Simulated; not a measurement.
# CsHgCu4Br6, PBE: a self-consistent calculation at fixed positions

Program: an electronic-structure code (development build), plane waves with its own PAW datasets. The cell is a crystal's, with a point defect. It was generated, and needn't be a real material.

## Input

Lengths are in Å, energies in eV and positions fractional. Keys for the starting density, mixing and convergence are left out.

```yaml
crystal:
  lattice:
    - [5.118634, 6.504574, -0.207236]
    - [4.734361, -6.197374, 0.12225]
    - [0.050049, 0.155119, -5.370411]
  atoms:
    - { symbol: Cs, position: [0.661161, 0.336748, 0.779099] }
    - { symbol: Hg, position: [0.312726, 0.647063, 0.258193] }
    - { symbol: Cu, position: [0.840103, 0.814008, 0.99338] }
    - { symbol: Cu, position: [0.13689, 0.143676, 0.488641] }
    - { symbol: Cu, position: [0.152917, 0.171229, 0.984953] }
    - { symbol: Cu, position: [0.858252, 0.832445, 0.507029] }
    - { symbol: Br, position: [0.140577, 0.876233, 0.780725] }
    - { symbol: Br, position: [0.887459, 0.124006, 0.224689] }
    - { symbol: Br, position: [0.609125, 0.845457, 0.753564] }
    - { symbol: Br, position: [0.403543, 0.195173, 0.248325] }
    - { symbol: Br, position: [0.83443, 0.60142, 0.294551] }
    - { symbol: Br, position: [0.170734, 0.407767, 0.702255] }
kpoints:
  mp_grid: { grid: [3, 3, 4], shift: [0.5, 0.0, 0.0] }
magnetization:
  spin_polarized: false
scf:
  occupations: { method: methfessel_paxton, width: 0.0896 }
  lower_state_search: "off"
hamiltonian:
  pseudopotentials: { kind: paw }
  xc: pbe
basis:
  ecutwfc: 420
```

## Result

- Free energy: -62689.1607 eV per cell, -5224.0967 eV per atom (its zero depends on the PAW datasets)
- Energy extrapolated to zero smearing: -62689.1616 eV per cell
- Valence electrons: 147
- k-points at the start of the run: 19
- Spin: not polarised

Electrons near each atom are the smooth valence density's integral over a sphere (radii in Å: Cs 1.40, Hg 1.40, Cu 1.40, Br 1.40). The spheres may overlap, only waves up to 11 Å⁻¹ are summed, and the values aren't ionic charges.

| Atom | Electrons |
|---|---|
| Cs 1 | 6.70 |
| Hg 2 | 18.44 |
| Cu 3 | 18.50 |
| Cu 4 | 18.56 |
| Cu 5 | 18.52 |
| Cu 6 | 18.79 |
| Br 7 | 6.08 |
| Br 8 | 6.15 |
| Br 9 | 6.09 |
| Br 10 | 6.15 |
| Br 11 | 6.40 |
| Br 12 | 6.15 |

Long-wave Fourier components of the smooth valence density, as its integral over the cell times exp(-iG·r), in electrons:

| h k l | d, Å | Re | Im |
|---|---|---|---|
| 1 0 0 | 8.009 | 37.1 | -10.5 |
| 0 1 0 | 7.552 | 25.1 | 10.3 |
| 1 -1 0 | 6.335 | 61.2 | 6.56 |
| 0 0 1 | 5.364 | -0.80 | -9.28 |
| 1 1 0 | 4.919 | -13.1 | 3.23 |
| 1 0 1 | 4.556 | -14.6 | 5.49 |
| 0 1 -1 | 4.416 | -7.29 | -10.5 |
| 1 0 -1 | 4.364 | 7.73 | -2.34 |
| 0 1 1 | 4.332 | 5.91 | 6.46 |
| 1 -1 1 | 4.207 | 8.78 | 5.28 |
| 2 0 0 | 4.005 | -33.0 | 5.86 |
| 1 -1 -1 | 3.989 | -9.36 | -6.23 |
| 2 -1 0 | 3.969 | 59.5 | 2.14 |
| 1 -2 0 | 3.798 | 40.1 | -2.15 |

This state isn't known to be the ground state.
